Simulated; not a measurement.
# YH2, ωPBEh: a self-consistent calculation at fixed positions

Program: an electronic-structure code (development build), plane waves with its own PAW datasets. The cell is a known structure type with other elements put in, at an estimated volume. It was generated, and needn't be a real material.

## Input

Lengths are in Å, energies in eV and positions fractional. Keys for the starting density, mixing and convergence are left out.

```yaml
crystal:
  lattice:
    - [0.0, 2.715639, 2.715639]
    - [2.715639, 0.0, 2.715639]
    - [2.715639, 2.715639, 0.0]
  atoms:
    - { symbol: "Y", position: [0.0, 0.0, 0.0] }
    - { symbol: H, position: [0.25, 0.25, 0.25] }
    - { symbol: H, position: [0.75, 0.75, 0.75] }
kpoints:
  mp_grid: { grid: [4, 4, 4], shift: [0, 0, 0] }
magnetization:
  spin_polarized: false
scf:
  occupations: { method: fermi_dirac }
hamiltonian:
  pseudopotentials: { kind: paw }
  xc: wpbeh
basis:
  ecutwfc: 420
```

## Result

The hybrid ran on the mesh above. Its free energy and density were then corrected to a 6×6×6 mesh, by adding the change that a PBE run showed between the two meshes.

- Free energy: -3884.0530 eV per cell, -1294.6843 eV per atom (its zero depends on the PAW datasets)
- Valence electrons: 13
- k-points at the start of the run: 8
- Spin: not polarised

Electrons near each atom are the smooth valence density's integral over a sphere (radii in Å: Y 1.40, H 0.66). The spheres may overlap, only waves up to 11 Å⁻¹ are summed, and the values aren't ionic charges.

| Atom | Electrons |
|---|---|
| Y 1 | 8.73 |
| H 2 | 0.66 |
| H 3 | 0.66 |

Long-wave Fourier components of the smooth valence density, as its integral over the cell times exp(-iG·r), in electrons:

| h k l | d, Å | Re | Im |
|---|---|---|---|
| 0 0 1 | 3.136 | 5.40 | 0.00 |
| 0 1 0 | 3.136 | 5.40 | 0.00 |
| 1 0 0 | 3.136 | 5.40 | 0.00 |
| 1 1 1 | 3.136 | 5.40 | 0.00 |
| 0 1 1 | 2.716 | 3.26 | 0.00 |
| 1 0 1 | 2.716 | 3.26 | 0.00 |
| 1 1 0 | 2.716 | 3.26 | 0.00 |
| 1 2 1 | 1.920 | 3.53 | 0.00 |
| 2 1 1 | 1.920 | 3.53 | 0.00 |
| 0 1 -1 | 1.920 | 3.53 | 0.00 |
| 1 0 -1 | 1.920 | 3.53 | 0.00 |
| 1 1 2 | 1.920 | 3.53 | 0.00 |
| 1 -1 0 | 1.920 | 3.53 | 0.00 |
| 0 1 2 | 1.638 | 1.72 | 0.00 |

This state isn't known to be the ground state.
